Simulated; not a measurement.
# Tb4Cu3Sb8, r2SCAN: a self-consistent calculation at fixed positions

Program: an electronic-structure code (development build), plane waves with its own PAW datasets. The cell is a crystal's, with a point defect. It was generated, and needn't be a real material.

## Input

Lengths are in Å, energies in eV and positions fractional. Keys for the starting density, mixing and convergence are left out.

```yaml
crystal:
  lattice:
    - [8.462564, -0.033943, -0.032663]
    - [-0.016971, 4.23228, -0.004664]
    - [4.193342, -0.027805, 9.783746]
  atoms:
    - { symbol: Tb, position: [0.248624, 0.257454, 0.743284], spin: 6.0 }
    - { symbol: Tb, position: [0.783302, 0.217558, 0.735376], spin: -6.0 }
    - { symbol: Tb, position: [0.254511, 0.829656, 0.25242], spin: 6.0 }
    - { symbol: Tb, position: [0.744974, 0.710558, 0.27282], spin: 6.0 }
    - { symbol: Cu, position: [0.392968, 0.261817, 0.996692], spin: -1.0 }
    - { symbol: Cu, position: [0.903206, 0.185001, 0.994275], spin: -1.0 }
    - { symbol: Cu, position: [0.656773, 0.770589, 0.987379], spin: 1.0 }
    - { symbol: Sb, position: [0.13863, 0.259787, 0.496607] }
    - { symbol: Sb, position: [0.63857, 0.315696, 0.498218] }
    - { symbol: Sb, position: [0.370495, 0.775573, 0.517715] }
    - { symbol: Sb, position: [0.857064, 0.775512, 0.497572] }
    - { symbol: Sb, position: [0.043956, 0.223757, 0.168962] }
    - { symbol: Sb, position: [0.566562, 0.248907, 0.160616] }
    - { symbol: Sb, position: [0.474548, 0.727359, 0.834567] }
    - { symbol: Sb, position: [0.978158, 0.738832, 0.828792] }
kpoints:
  mp_grid: { grid: [3, 4, 2], shift: [0.0, 0.5, 0.5] }
magnetization:
  spin_polarized: true
scf:
  occupations: { method: fermi_dirac }
hamiltonian:
  pseudopotentials: { kind: paw }
  xc: r2scan
basis:
  ecutwfc: 500
```

## Result

- Free energy: -111723.1427 eV per cell, -7448.2095 eV per atom (its zero depends on the PAW datasets)
- Energy extrapolated to zero smearing: -111723.0297 eV per cell
- Valence electrons: 253
- k-points at the start of the run: 12
- Spin: collinear

Electrons near each atom are the smooth valence density's integral over a sphere (radii in Å: Tb 1.40, Cu 1.40, Sb 1.40). The spheres may overlap, only waves up to 11 Å⁻¹ are summed, and the values aren't ionic charges. The spin moments are the program's own, from other spheres that don't overlap.

| Atom | Electrons | Spin moment, μB |
|---|---|---|
| Tb 1 | 16.80 | 5.99 |
| Tb 2 | 16.77 | -6.00 |
| Tb 3 | 16.74 | 5.96 |
| Tb 4 | 16.85 | 5.99 |
| Cu 5 | 18.52 | -0.01 |
| Cu 6 | 18.60 | 0.00 |
| Cu 7 | 18.58 | -0.01 |
| Sb 8 | 13.24 | -0.01 |
| Sb 9 | 13.34 | -0.01 |
| Sb 10 | 13.24 | -0.02 |
| Sb 11 | 13.30 | 0.00 |
| Sb 12 | 13.27 | -0.02 |
| Sb 13 | 13.33 | -0.03 |
| Sb 14 | 13.27 | -0.01 |
| Sb 15 | 13.38 | 0.00 |

Long-wave Fourier components of the smooth valence density, as its integral over the cell times exp(-iG·r), in electrons:

| h k l | d, Å | Re | Im |
|---|---|---|---|
| 0 0 1 | 9.800 | 22.1 | 3.81 |
| 1 0 0 | 7.791 | -6.73 | 16.1 |
| 1 0 1 | 7.747 | -7.61 | 13.5 |
| 1 0 -1 | 5.191 | -10.4 | 8.69 |
| 1 0 2 | 5.152 | -19.0 | 14.9 |
| 0 0 2 | 4.900 | 14.4 | 3.32 |
| 0 1 0 | 4.232 | 11.0 | -16.3 |
| 2 0 1 | 4.231 | 8.54 | 16.7 |
| 2 0 0 | 3.896 | -20.1 | 13.8 |
| 0 1 -1 | 3.889 | -4.50 | -12.0 |
| 0 1 1 | 3.882 | 21.9 | -20.2 |
| 2 0 2 | 3.874 | 17.4 | 15.7 |
| 1 -1 0 | 3.729 | 26.0 | 9.91 |
| 1 -1 1 | 3.727 | -1.46 | 15.7 |

This state isn't known to be the ground state. An open f shell has many self-consistent states, and a run often ends in a higher one.
